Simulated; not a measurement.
# Si4Tb2Co2, PBE: a self-consistent calculation at fixed positions

Program: an electronic-structure code (development build), plane waves with its own PAW datasets. The cell is strained, with displaced atoms. It was generated, and needn't be a real material.

## Input

Lengths are in Å, energies in eV and positions fractional. Keys for the starting density, mixing and convergence are left out.

```yaml
crystal:
  lattice:
    - [4.02315, 0.034569, 0.070594]
    - [1.941933, -8.112515, -0.001494]
    - [-0.069388, -0.01795, -3.974133]
  atoms:
    - { symbol: Si, position: [0.255732, 0.476095, 0.227907] }
    - { symbol: Si, position: [0.73418, 0.524941, 0.753274] }
    - { symbol: Tb, position: [0.104349, 0.781644, 0.744588] }
    - { symbol: Tb, position: [0.882541, 0.222039, 0.243155] }
    - { symbol: Si, position: [0.457754, 0.10901, 0.759508] }
    - { symbol: Si, position: [0.553725, 0.89014, 0.256468] }
    - { symbol: Co, position: [0.684153, 0.631828, 0.250174] }
    - { symbol: Co, position: [0.328396, 0.364081, 0.751546] }
kpoints:
  mp_grid: { grid: [5, 3, 5], shift: [0.0, 0.0, 0.0] }
magnetization:
  spin_polarized: false
scf:
  occupations: { method: fermi_dirac }
  lower_state_search: "off"
hamiltonian:
  pseudopotentials: { kind: paw }
  xc: pbe
basis:
  ecutwfc: 420
```

## Result

- Free energy: -32677.7481 eV per cell, -4084.7185 eV per atom (its zero depends on the PAW datasets)
- Energy extrapolated to zero smearing: -32676.9232 eV per cell
- Valence electrons: 88
- k-points at the start of the run: 38
- Spin: not polarised

Electrons near each atom are the smooth valence density's integral over a sphere (radii in Å: Si 1.40, Tb 1.40, Co 1.39). The spheres may overlap, only waves up to 11 Å⁻¹ are summed, and the values aren't ionic charges.

| Atom | Electrons |
|---|---|
| Si 1 | 3.92 |
| Si 2 | 3.93 |
| Tb 3 | 16.97 |
| Tb 4 | 16.97 |
| Si 5 | 3.61 |
| Si 6 | 3.57 |
| Co 7 | 17.51 |
| Co 8 | 17.51 |

Long-wave Fourier components of the smooth valence density, as its integral over the cell times exp(-iG·r), in electrons:

| h k l | d, Å | Re | Im |
|---|---|---|---|
| 0 1 0 | 8.129 | -16.6 | -0.32 |
| 0 2 0 | 4.064 | -25.0 | 0.51 |
| 0 0 1 | 3.972 | 0.62 | 0.02 |
| 1 0 0 | 3.919 | 4.90 | 1.51 |
| 1 1 0 | 3.888 | 6.81 | 1.04 |
| 0 1 1 | 3.581 | -4.02 | -0.70 |
| 0 1 -1 | 3.557 | 3.36 | -1.81 |
| 1 -1 0 | 3.256 | 12.5 | -1.90 |
| 1 2 0 | 3.203 | 12.5 | -0.50 |
| 0 2 1 | 2.853 | -30.2 | -0.67 |
| 1 0 -1 | 2.841 | -35.1 | 0.66 |
| 0 2 -1 | 2.829 | 30.1 | 0.21 |
| 1 1 -1 | 2.824 | 35.6 | -0.53 |
| 1 0 1 | 2.741 | 34.2 | -0.08 |

This state isn't known to be the ground state.
